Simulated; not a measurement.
# La4Ni2O8, PBE: a self-consistent calculation at fixed positions

Program: an electronic-structure code (development build), plane waves with its own PAW datasets. The cell matches entry 1533571 of the Crystallography Open Database, at 0.960 times its volume per atom.

## Input

Lengths are in Å, energies in eV and positions fractional. Keys for the starting density, mixing and convergence are left out.

```yaml
crystal:
  lattice:
    - [0.0, 3.8323964, 0.0]
    - [1.9161982, -1.9161982, 6.29124527]
    - [-3.8323964, 0.0, 12.58249054]
  atoms:
    - { symbol: La, position: [0.1809, 0.3618, 0.1809] }
    - { symbol: La, position: [0.6809, 0.3618, 0.6809] }
    - { symbol: La, position: [0.3191, 0.6382, 0.3191] }
    - { symbol: La, position: [0.8191, 0.6382, 0.8191] }
    - { symbol: Ni, position: [0.0, 0.0, 0.0] }
    - { symbol: Ni, position: [0.5, 0.0, 0.5] }
    - { symbol: O, position: [0.0, 0.0, 0.5] }
    - { symbol: O, position: [0.5, 0.0, 0.0] }
    - { symbol: O, position: [0.25, 0.5, 0.75] }
    - { symbol: O, position: [0.75, 0.5, 0.25] }
    - { symbol: O, position: [0.0875, 0.175, 0.0875] }
    - { symbol: O, position: [0.5875, 0.175, 0.5875] }
    - { symbol: O, position: [0.4125, 0.825, 0.4125] }
    - { symbol: O, position: [0.9125, 0.825, 0.9125] }
kpoints:
  mp_grid: { grid: [5, 5, 3], shift: [0.0, 0.0, 0.5] }
magnetization:
  spin_polarized: true
scf:
  occupations: { method: cold, width: 0.0868 }
hamiltonian:
  pseudopotentials: { kind: paw }
  xc: pbe
basis:
  ecutwfc: 420
```

## Result

- Free energy: -41235.5519 eV per cell, -2945.3966 eV per atom (its zero depends on the PAW datasets)
- Energy extrapolated to zero smearing: -41235.5539 eV per cell
- Valence electrons: 128
- k-points at the start of the run: 38 (the crystal's symmetry wasn't imposed)
- Spin: collinear
- Total spin moment of the cell: about 0.0 μB

Electrons near each atom are the smooth valence density's integral over a sphere (radii in Å: La 1.40, Ni 1.38, O 0.95). The spheres may overlap, only waves up to 11 Å⁻¹ are summed, and the values aren't ionic charges. The spin moments are the program's own, from other spheres that don't overlap.

| Atom | Electrons | Spin moment, μB |
|---|---|---|
| La 1 | 8.26 | -0.01 |
| La 2 | 8.26 | 0.01 |
| La 3 | 8.26 | 0.01 |
| La 4 | 8.26 | -0.01 |
| Ni 5 | 18.41 | -0.99 |
| Ni 6 | 18.41 | 0.99 |
| O 7 | 5.74 | 0.04 |
| O 8 | 5.74 | -0.04 |
| O 9 | 5.74 | 0.00 |
| O 10 | 5.74 | 0.00 |
| O 11 | 5.63 | -0.07 |
| O 12 | 5.63 | 0.07 |
| O 13 | 5.63 | 0.07 |
| O 14 | 5.63 | -0.07 |

Long-wave Fourier components of the smooth valence density, as its integral over the cell times exp(-iG·r), in electrons:

| h k l | d, Å | Re | Im |
|---|---|---|---|
| 0 1 2 | 6.291 | 37.2 | 0.00 |
| 0 1 0 | 3.666 | 24.5 | 0.00 |
| 1 0 1 | 3.666 | 24.5 | 0.00 |
| 1 -1 -1 | 3.666 | 24.5 | 0.00 |
| 0 0 2 | 3.666 | 24.5 | 0.00 |
| 0 2 4 | 3.146 | 24.0 | 0.00 |
| 0 2 2 | 2.829 | 21.6 | 0.00 |
| 1 1 3 | 2.829 | 21.6 | 0.00 |
| 1 -2 -3 | 2.829 | 21.6 | 0.00 |
| 0 1 4 | 2.829 | 21.6 | 0.00 |
| 1 0 -1 | 2.710 | 39.3 | 0.00 |
| 1 -1 1 | 2.710 | 39.3 | 0.00 |
| 1 1 1 | 2.489 | -2.34 | 0.00 |
| 1 -2 -1 | 2.489 | -2.34 | 0.00 |

This state isn't known to be the ground state.
